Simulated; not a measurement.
# Li4Dy4O8, PBE: a self-consistent calculation at fixed positions

Program: an electronic-structure code (development build), plane waves with its own PAW datasets. The cell is a slab in vacuum. It was generated, and needn't be a real material.

## Input

Lengths are in Å, energies in eV and positions fractional. Keys for the starting density, mixing and convergence are left out.

```yaml
crystal:
  lattice:
    - [6.274232, 0.0, 0.0]
    - [-3.121964, -5.622679, 0.0]
    - [0.0, 0.0, 18.121188]
  atoms:
    - { symbol: Li, position: [0.245446, 0.997297, 0.044425] }
    - { symbol: Li, position: [0.739828, 0.492871, 0.224234] }
    - { symbol: Li, position: [0.73589, 0.981669, 0.309441] }
    - { symbol: Li, position: [0.24813, 0.498385, 0.135859] }
    - { symbol: Dy, position: [0.229263, 0.986025, 0.219392] }
    - { symbol: Dy, position: [0.745415, 0.505626, 0.045161] }
    - { symbol: Dy, position: [0.742358, 0.991146, 0.138486] }
    - { symbol: Dy, position: [0.236946, 0.489612, 0.310736] }
    - { symbol: O, position: [0.986977, 0.206155, 0.232745] }
    - { symbol: O, position: [0.995524, 0.294067, 0.053085] }
    - { symbol: O, position: [0.99463, 0.800492, 0.126505] }
    - { symbol: O, position: [0.977103, 0.693832, 0.303463] }
    - { symbol: O, position: [0.441251, 0.751383, 0.21423] }
    - { symbol: O, position: [0.560315, 0.749369, 0.036756] }
    - { symbol: O, position: [0.54813, 0.249191, 0.140928] }
    - { symbol: O, position: [0.432019, 0.236239, 0.320407] }
kpoints:
  mp_grid: { grid: [4, 3, 1], shift: [0.0, 0.5, 0.0] }
magnetization:
  spin_polarized: false
scf:
  occupations: { method: fermi_dirac }
  lower_state_search: "off"
hamiltonian:
  pseudopotentials: { kind: paw }
  xc: pbe
basis:
  ecutwfc: 420
```

## Result

- Free energy: -47778.4290 eV per cell, -2986.1518 eV per atom (its zero depends on the PAW datasets)
- Energy extrapolated to zero smearing: -47776.9096 eV per cell
- Valence electrons: 140
- k-points at the start of the run: 7
- Spin: not polarised

Electrons near each atom are the smooth valence density's integral over a sphere (radii in Å: Li 1.40, Dy 1.40, O 0.95). The spheres may overlap, only waves up to 11 Å⁻¹ are summed, and the values aren't ionic charges.

| Atom | Electrons |
|---|---|
| Li 1 | 2.47 |
| Li 2 | 2.84 |
| Li 3 | 2.51 |
| Li 4 | 2.77 |
| Dy 5 | 17.94 |
| Dy 6 | 17.87 |
| Dy 7 | 17.94 |
| Dy 8 | 17.87 |
| O 9 | 5.63 |
| O 10 | 5.47 |
| O 11 | 5.65 |
| O 12 | 5.49 |
| O 13 | 5.63 |
| O 14 | 5.48 |
| O 15 | 5.60 |
| O 16 | 5.45 |

Long-wave Fourier components of the smooth valence density, as the integral over the cell of the density times exp(-iG·r), in electrons:

| h k l | d, Å | Re | Im |
|---|---|---|---|
| 0 0 1 | 18.121 | 49.0 | -102 |
| 0 0 2 | 9.061 | -31.8 | -39.4 |
| 0 0 3 | 6.040 | 6.80 | -0.83 |
| 0 1 0 | 5.623 | 0.17 | 1.87 |
| 1 0 0 | 5.485 | 3.56 | 1.22 |
| 1 -1 0 | 5.473 | 2.18 | -0.07 |
| 0 1 1 | 5.370 | 4.27 | -4.80 |
| 0 1 -1 | 5.370 | 3.54 | 12.2 |
| 1 0 1 | 5.250 | -13.4 | 25.2 |
| 1 0 -1 | 5.250 | 12.7 | 33.2 |
| 1 -1 1 | 5.239 | 4.58 | -7.15 |
| 1 -1 -1 | 5.239 | -1.99 | -6.01 |
| 0 1 2 | 4.777 | -14.8 | -21.8 |
| 0 1 -2 | 4.777 | -21.9 | 24.1 |

This state isn't known to be the ground state. Spin polarisation was switched off, and a magnetic state may lie much lower.
